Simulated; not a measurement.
# Si8Ce4Co8, PBE: a self-consistent calculation at fixed positions

Program: an electronic-structure code (development build), plane waves with its own PAW datasets. The cell is a slab in vacuum. It was generated, and needn't be a real material.

## Input

Lengths are in Å, energies in eV and positions fractional. Keys for the starting density, mixing and convergence are left out.

```yaml
crystal:
  lattice:
    - [3.991282, 0.0, 0.0]
    - [2.022775, 5.278448, 0.0]
    - [0.0, 0.0, 27.746166]
  atoms:
    - { symbol: Si, position: [0.205649, 0.502374, 0.118941] }
    - { symbol: Si, position: [0.06226, 0.785128, 0.252734] }
    - { symbol: Si, position: [0.937707, 0.098459, 0.387737] }
    - { symbol: Si, position: [0.781613, 0.402804, 0.52547] }
    - { symbol: Si, position: [0.65124, 0.77178, 0.014946] }
    - { symbol: Si, position: [0.43033, 0.103436, 0.153568] }
    - { symbol: Si, position: [0.320732, 0.364302, 0.286056] }
    - { symbol: Si, position: [0.158367, 0.671935, 0.427992] }
    - { symbol: Ce, position: [0.959284, 0.151015, 0.072064] }
    - { symbol: Ce, position: [0.762357, 0.439225, 0.20654] }
    - { symbol: Ce, position: [0.626205, 0.751958, 0.337442] }
    - { symbol: Ce, position: [0.453108, 0.024263, 0.470482] }
    - { symbol: Co, position: [0.225588, 0.543532, 0.034838] }
    - { symbol: Co, position: [0.035043, 0.846823, 0.168624] }
    - { symbol: Co, position: [0.924124, 0.175303, 0.30138] }
    - { symbol: Co, position: [0.764369, 0.431412, 0.442022] }
    - { symbol: Co, position: [0.643687, 0.704255, 0.100208] }
    - { symbol: Co, position: [0.501698, 0.001006, 0.23703] }
    - { symbol: Co, position: [0.358422, 0.307289, 0.37241] }
    - { symbol: Co, position: [0.184555, 0.605907, 0.507769] }
kpoints:
  mp_grid: { grid: [5, 4, 1], shift: [0.0, 0.5, 0.0] }
magnetization:
  spin_polarized: false
scf:
  occupations: { method: fermi_dirac }
  lower_state_search: "off"
hamiltonian:
  pseudopotentials: { kind: paw }
  xc: pbe
basis:
  ecutwfc: 420
```

## Result

- Free energy: -72406.1144 eV per cell, -3620.3057 eV per atom (its zero depends on the PAW datasets)
- Energy extrapolated to zero smearing: -72405.5913 eV per cell
- Valence electrons: 216
- k-points at the start of the run: 10
- Spin: not polarised

Electrons near each atom are the smooth valence density's integral over a sphere (radii in Å: Si 1.40, Ce 1.40, Co 1.39). The spheres may overlap, only waves up to 11 Å⁻¹ are summed, and the values aren't ionic charges.

| Atom | Electrons |
|---|---|
| Si 1 | 3.93 |
| Si 2 | 3.80 |
| Si 3 | 3.75 |
| Si 4 | 3.29 |
| Si 5 | 3.20 |
| Si 6 | 3.66 |
| Si 7 | 3.81 |
| Si 8 | 3.69 |
| Ce 9 | 9.36 |
| Ce 10 | 9.40 |
| Ce 11 | 9.35 |
| Ce 12 | 9.35 |
| Co 13 | 16.58 |
| Co 14 | 16.85 |
| Co 15 | 16.90 |
| Co 16 | 16.89 |
| Co 17 | 16.83 |
| Co 18 | 16.94 |
| Co 19 | 16.83 |
| Co 20 | 16.70 |

Long-wave Fourier components of the smooth valence density, as its integral over the cell times exp(-iG·r), in electrons:

| h k l | d, Å | Re | Im |
|---|---|---|---|
| 0 0 1 | 27.746 | -16.3 | -125 |
| 0 0 2 | 13.873 | 15.0 | -5.02 |
| 0 0 3 | 9.249 | -16.5 | -35.7 |
| 0 0 4 | 6.936 | 15.9 | -7.99 |
| 0 0 5 | 5.549 | -15.9 | -21.3 |
| 0 1 0 | 5.278 | -16.6 | 4.41 |
| 0 1 1 | 5.185 | 5.07 | 13.7 |
| 0 1 -1 | 5.185 | 14.6 | 37.0 |
| 0 1 2 | 4.933 | -7.49 | 9.32 |
| 0 1 -2 | 4.933 | -85.2 | 17.1 |
| 0 0 6 | 4.624 | 9.01 | -9.90 |
| 0 1 3 | 4.584 | 2.83 | 2.18 |
| 0 1 -3 | 4.584 | -4.50 | -59.4 |
| 0 1 4 | 4.201 | -5.86 | 8.79 |

This state isn't known to be the ground state.
